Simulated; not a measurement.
# ErV2O8K3, revPBE: a self-consistent calculation at fixed positions

Program: an electronic-structure code (development build), plane waves with its own PAW datasets. The cell matches entry 4331327 of the Crystallography Open Database, at 1.000 times its volume per atom.

## Input

Lengths are in Å, energies in eV and positions fractional. Keys for the starting density, mixing and convergence are left out.

```yaml
crystal:
  lattice:
    - [5.8798, 0.0, 0.0]
    - [-2.9399, 5.09206, 0.0]
    - [0.0, 0.0, 7.6035]
  atoms:
    - { symbol: Er, position: [0.0, 0.0, 0.5] }
    - { symbol: V, position: [0.6667, 0.3333, 0.7479] }
    - { symbol: V, position: [0.3333, 0.6667, 0.2521] }
    - { symbol: O, position: [0.6667, 0.3333, 0.9581] }
    - { symbol: O, position: [0.3333, 0.6667, 0.0419] }
    - { symbol: O, position: [0.3506, 0.1753, 0.6723] }
    - { symbol: O, position: [0.8247, 0.1753, 0.6723] }
    - { symbol: O, position: [0.8247, 0.6494, 0.6723] }
    - { symbol: O, position: [0.1753, 0.3506, 0.3277] }
    - { symbol: O, position: [0.1753, 0.8247, 0.3277] }
    - { symbol: O, position: [0.6494, 0.8247, 0.3277] }
    - { symbol: K, position: [0.6667, 0.3333, 0.2941] }
    - { symbol: K, position: [0.3333, 0.6667, 0.7059] }
    - { symbol: K, position: [0.0, 0.0, 0.0] }
kpoints:
  mp_grid: { grid: [4, 4, 3], shift: [0.0, 0.0, 0.5] }
magnetization:
  spin_polarized: false
scf:
  occupations: { method: gaussian, width: 0.0136 }
  lower_state_search: "off"
hamiltonian:
  pseudopotentials: { kind: paw }
  xc: revpbe
basis:
  ecutwfc: 420
```

## Result

- Free energy: -27111.8240 eV per cell, -1936.5589 eV per atom (its zero depends on the PAW datasets)
- Energy extrapolated to zero smearing: -27111.8171 eV per cell
- Valence electrons: 123
- k-points at the start of the run: 17
- Spin: not polarised

Electrons near each atom are the smooth valence density's integral over a sphere (radii in Å: Er 1.40, V 1.40, O 0.95, K 1.40). The spheres may overlap, only waves up to 11 Å⁻¹ are summed, and the values aren't ionic charges.

| Atom | Electrons |
|---|---|
| Er 1 | 20.18 |
| V 2 | 15.37 |
| V 3 | 15.37 |
| O 4 | 5.79 |
| O 5 | 5.79 |
| O 6 | 5.76 |
| O 7 | 5.76 |
| O 8 | 5.76 |
| O 9 | 5.76 |
| O 10 | 5.76 |
| O 11 | 5.76 |
| K 12 | 7.87 |
| K 13 | 7.87 |
| K 14 | 7.80 |

Long-wave Fourier components of the smooth valence density, as its integral over the cell times exp(-iG·r), in electrons:

| h k l | d, Å | Re | Im |
|---|---|---|---|
| 0 0 1 | 7.604 | -22.0 | 0.00 |
| 0 1 0 | 5.092 | 5.66 | 0.00 |
| 1 0 0 | 5.092 | 5.66 | 0.00 |
| 1 -1 0 | 5.092 | 5.63 | 0.00 |
| 0 1 1 | 4.231 | 2.39 | 0.00 |
| 0 1 -1 | 4.231 | -33.6 | 0.00 |
| 1 0 1 | 4.231 | -33.6 | 0.00 |
| 1 0 -1 | 4.231 | 2.39 | 0.00 |
| 1 -1 1 | 4.231 | 2.38 | 0.00 |
| 1 -1 -1 | 4.231 | -33.6 | 0.00 |
| 0 0 2 | 3.802 | -15.0 | 0.00 |
| 0 1 2 | 3.046 | 27.6 | 0.00 |
| 0 1 -2 | 3.046 | 25.9 | 0.00 |
| 1 0 2 | 3.046 | 25.9 | 0.00 |

This state isn't known to be the ground state.
